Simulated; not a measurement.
# O12Ba4B4Ca2, a composed functional: a self-consistent calculation at fixed positions

Program: an electronic-structure code (development build), plane waves with its own PAW datasets. The cell is a slab in vacuum. It was generated, and needn't be a real material.

## Input

Lengths are in Å, energies in eV and positions fractional. Keys for the starting density, mixing and convergence are left out.

```yaml
crystal:
  lattice:
    - [5.372946, 0.0, 0.0]
    - [-2.576127, 4.938935, 0.0]
    - [0.0, 0.0, 27.37820483]
  atoms:
    - { symbol: O, position: [0.419984, 0.27212, 0.31046594] }
    - { symbol: O, position: [0.694746, 0.974588, 0.51700066] }
    - { symbol: O, position: [0.814124, 0.522722, 0.44321912] }
    - { symbol: O, position: [0.131563, 0.259722, 0.65508096] }
    - { symbol: Ba, position: [0.903624, 0.051113, 0.41249673] }
    - { symbol: Ba, position: [0.187368, 0.782125, 0.6233572] }
    - { symbol: Ba, position: [0.328692, 0.737593, 0.33702511] }
    - { symbol: Ba, position: [0.612208, 0.463166, 0.54664591] }
    - { symbol: O, position: [0.804895, 0.24246, 0.33052582] }
    - { symbol: O, position: [0.087488, 0.983506, 0.5413794] }
    - { symbol: O, position: [0.408909, 0.080578, 0.42371158] }
    - { symbol: O, position: [0.712421, 0.827931, 0.63249836] }
    - { symbol: O, position: [0.435238, 0.543094, 0.42209451] }
    - { symbol: O, position: [0.726925, 0.266151, 0.63299767] }
    - { symbol: O, position: [0.82028, 0.689378, 0.32737086] }
    - { symbol: O, position: [0.099697, 0.410827, 0.53431812] }
    - { symbol: B, position: [0.668162, 0.391528, 0.32565324] }
    - { symbol: B, position: [0.947464, 0.133028, 0.53222652] }
    - { symbol: B, position: [0.561611, 0.373535, 0.43073636] }
    - { symbol: B, position: [0.847443, 0.125222, 0.63559478] }
    - { symbol: Ca, position: [0.262543, 0.752122, 0.48229205] }
    - { symbol: Ca, position: [0.552694, 0.502396, 0.68953406] }
kpoints:
  mp_grid: { grid: [4, 4, 1], shift: [0.0, 0.0, 0.0] }
magnetization:
  spin_polarized: false
scf:
  occupations: { method: fermi_dirac }
  lower_state_search: "off"
hamiltonian:
  pseudopotentials: { kind: paw }
  xc: { exchange: r2scan, correlation: pbe }
efield:
  axis: 3
  dipole_correction: true
  amplitude: 0.109
basis:
  ecutwfc: 500
```

## Result

- Free energy: -34976.5418 eV per cell, -1589.8428 eV per atom (its zero depends on the PAW datasets)
- Energy extrapolated to zero smearing: -34976.4646 eV per cell
- Valence electrons: 144
- k-points at the start of the run: 10
- Spin: not polarised

Electrons near each atom are the smooth valence density's integral over a sphere (radii in Å: O 0.95, Ba 1.40, B 1.15, Ca 1.40). The spheres may overlap, only waves up to 11 Å⁻¹ are summed, and the values aren't ionic charges.

| Atom | Electrons |
|---|---|
| O 1 | 5.90 |
| O 2 | 5.98 |
| O 3 | 6.00 |
| O 4 | 5.83 |
| Ba 5 | 7.38 |
| Ba 6 | 7.38 |
| Ba 7 | 7.35 |
| Ba 8 | 7.38 |
| O 9 | 5.86 |
| O 10 | 5.91 |
| O 11 | 5.85 |
| O 12 | 5.86 |
| O 13 | 5.88 |
| O 14 | 6.05 |
| O 15 | 5.74 |
| O 16 | 5.94 |
| B 17 | 5.77 |
| B 18 | 5.73 |
| B 19 | 5.43 |
| B 20 | 5.42 |
| Ca 21 | 8.63 |
| Ca 22 | 8.43 |

Long-wave Fourier components of the smooth valence density, as the integral over the cell of the density times exp(-iG·r), in electrons:

| h k l | d, Å | Re | Im |
|---|---|---|---|
| 0 0 1 | 27.378 | -105 | -3.41 |
| 0 0 2 | 13.689 | 26.2 | 2.04 |
| 0 0 3 | 9.126 | 24.9 | 2.20 |
| 0 0 4 | 6.845 | -18.9 | -1.88 |
| 0 0 5 | 5.476 | -13.3 | -5.52 |
| 0 1 0 | 4.939 | -7.41 | -2.86 |
| 0 1 1 | 4.861 | 2.36 | -0.87 |
| 0 1 -1 | 4.861 | 1.31 | 0.19 |
| 1 0 0 | 4.764 | -6.59 | 9.22 |
| 1 0 1 | 4.693 | 1.00 | -0.12 |
| 1 0 -1 | 4.693 | 1.58 | -9.30 |
| 1 -1 0 | 4.675 | 3.74 | -1.51 |
| 0 1 2 | 4.646 | 5.41 | 4.22 |
| 0 1 -2 | 4.646 | 9.03 | 7.92 |

This state isn't known to be the ground state.
